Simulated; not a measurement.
# Bi2Ni2F6, PBE +U: a self-consistent calculation at fixed positions

Program: an electronic-structure code (development build), plane waves with its own PAW datasets. The cell is a known structure type with other elements put in, then strained and with its atoms displaced. It was generated, and needn't be a real material.

## Input

Lengths are in Å, energies in eV and positions fractional. Keys for the starting density, mixing and convergence are left out.

```yaml
crystal:
  lattice:
    - [5.99584, 0.127167, -0.102119]
    - [-2.88779, 5.180305, 0.163761]
    - [-0.084646, 0.10787, 4.708426]
  atoms:
    - { symbol: Bi, position: [0.34207, 0.656001, 0.758026] }
    - { symbol: Bi, position: [0.68035, 0.330789, 0.246285] }
    - { symbol: Ni, position: [0.01081, 0.998418, 0.005144], spin: 2.0 }
    - { symbol: Ni, position: [0.007926, 0.990276, 0.527226], spin: 2.0 }
    - { symbol: F, position: [0.137394, 0.300856, 0.25673] }
    - { symbol: F, position: [0.837106, 0.149164, 0.728305] }
    - { symbol: F, position: [0.670263, 0.847736, 0.260944] }
    - { symbol: F, position: [0.852599, 0.699306, 0.757031] }
    - { symbol: F, position: [0.163727, 0.855191, 0.242213] }
    - { symbol: F, position: [0.310337, 0.152057, 0.755616] }
kpoints:
  mp_grid: { grid: [4, 4, 4], shift: [0.5, 0.0, 0.0] }
magnetization:
  spin_polarized: true
scf:
  occupations: { method: gaussian, width: 0.0301 }
hamiltonian:
  pseudopotentials: { kind: paw }
  xc: pbe
  hubbard:
    sites: [{ species: Ni, l: d, u_eff: 5.87 }]
    projectors: all-electron-ortho-atomic
basis:
  ecutwfc: 420
```

## Result

- Free energy: -41314.6198 eV per cell, -4131.4620 eV per atom (its zero depends on the PAW datasets)
- Energy extrapolated to zero smearing: -41314.6191 eV per cell
- Valence electrons: 108
- k-points at the start of the run: 32
- Spin: collinear
- Total spin moment of the cell: about 4.0 μB

Electrons near each atom are the smooth valence density's integral over a sphere (radii in Å: Bi 1.40, Ni 1.38, F 0.96). The spheres may overlap, only waves up to 11 Å⁻¹ are summed, and the values aren't ionic charges. The spin moments are the program's own, from other spheres that don't overlap.

| Atom | Electrons | Spin moment, μB |
|---|---|---|
| Bi 1 | 12.50 | 0.05 |
| Bi 2 | 12.50 | -0.02 |
| Ni 3 | 18.05 | 1.62 |
| Ni 4 | 18.15 | 1.62 |
| F 5 | 6.70 | 0.07 |
| F 6 | 6.70 | 0.07 |
| F 7 | 6.65 | 0.06 |
| F 8 | 6.75 | 0.07 |
| F 9 | 6.74 | 0.07 |
| F 10 | 6.72 | 0.08 |

Long-wave Fourier components of the smooth valence density, as its integral over the cell times exp(-iG·r), in electrons:

| h k l | d, Å | Re | Im |
|---|---|---|---|
| 1 0 0 | 5.299 | 30.0 | -1.19 |
| 0 1 0 | 5.236 | 31.0 | 0.54 |
| 1 -1 0 | 5.104 | 29.1 | -1.17 |
| 0 0 1 | 4.703 | 0.28 | 2.10 |
| 0 1 1 | 3.581 | -8.54 | 1.53 |
| 1 -1 -1 | 3.554 | 6.46 | -5.83 |
| 1 0 -1 | 3.533 | -7.66 | -2.77 |
| 1 0 1 | 3.501 | 6.92 | -0.28 |
| 0 1 -1 | 3.422 | 6.99 | -0.89 |
| 1 -1 1 | 3.370 | -5.73 | 3.21 |
| 1 1 0 | 3.075 | 32.9 | -2.27 |
| 2 -1 0 | 2.994 | 31.0 | -7.65 |
| 1 -2 0 | 2.961 | 31.5 | -5.76 |
| 2 0 0 | 2.649 | 4.78 | -2.87 |

This state isn't known to be the ground state.
